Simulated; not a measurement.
# Ca2IP, PBE: a self-consistent calculation at fixed positions

Program: an electronic-structure code (development build), plane waves with its own PAW datasets. The cell is strained, with displaced atoms. It was generated, and needn't be a real material.

## Input

Lengths are in Å, energies in eV and positions fractional. Keys for the starting density, mixing and convergence are left out.

```yaml
crystal:
  lattice:
    - [4.247708, 0.026884, 0.008591]
    - [-2.100571, 3.68355, -0.045163]
    - [-2.10135, 1.137904, 7.353538]
  atoms:
    - { symbol: Ca, position: [0.229753, 0.7672, 0.692219] }
    - { symbol: Ca, position: [0.753135, 0.206181, 0.344252] }
    - { symbol: I, position: [0.014602, 0.974674, 0.033203] }
    - { symbol: P, position: [0.528729, 0.537618, 0.518964] }
kpoints:
  mp_grid: { grid: [5, 5, 3], shift: [0.5, 0.5, 0.5] }
magnetization:
  spin_polarized: false
scf:
  occupations: { method: fermi_dirac }
  lower_state_search: "off"
hamiltonian:
  pseudopotentials: { kind: paw }
  xc: pbe
basis:
  ecutwfc: 420
```

## Result

- Free energy: -11907.7172 eV per cell, -2976.9293 eV per atom (its zero depends on the PAW datasets)
- Energy extrapolated to zero smearing: -11907.7172 eV per cell
- Valence electrons: 42
- k-points at the start of the run: 38
- Spin: not polarised

Electrons near each atom are the smooth valence density's integral over a sphere (radii in Å: Ca 1.40, I 1.40, P 1.39). The spheres may overlap, only waves up to 11 Å⁻¹ are summed, and the values aren't ionic charges.

| Atom | Electrons |
|---|---|
| Ca 1 | 8.50 |
| Ca 2 | 8.52 |
| I 3 | 15.14 |
| P 4 | 4.65 |

Long-wave Fourier components of the smooth valence density, as the integral over the cell of the density times exp(-iG·r), in electrons:

| h k l | d, Å | Re | Im |
|---|---|---|---|
| 0 0 1 | 7.370 | 2.65 | -1.76 |
| 0 0 2 | 3.685 | 6.26 | -3.78 |
| 0 1 0 | 3.659 | 11.4 | 2.74 |
| 1 0 0 | 3.648 | 9.97 | -0.50 |
| 1 -1 -1 | 3.605 | 11.7 | -0.76 |
| 1 0 -1 | 3.519 | 2.54 | -0.78 |
| 1 -1 0 | 3.492 | 1.48 | -2.34 |
| 0 1 1 | 3.482 | 1.73 | -1.09 |
| 0 1 -1 | 3.104 | 20.6 | 5.24 |
| 1 0 1 | 3.066 | 21.4 | -4.26 |
| 1 -1 -2 | 3.033 | 20.4 | 4.00 |
| 1 0 -2 | 2.849 | 15.6 | 5.33 |
| 1 -1 1 | 2.841 | 14.3 | -5.23 |
| 0 1 2 | 2.806 | 15.1 | -2.79 |

This state isn't known to be the ground state.
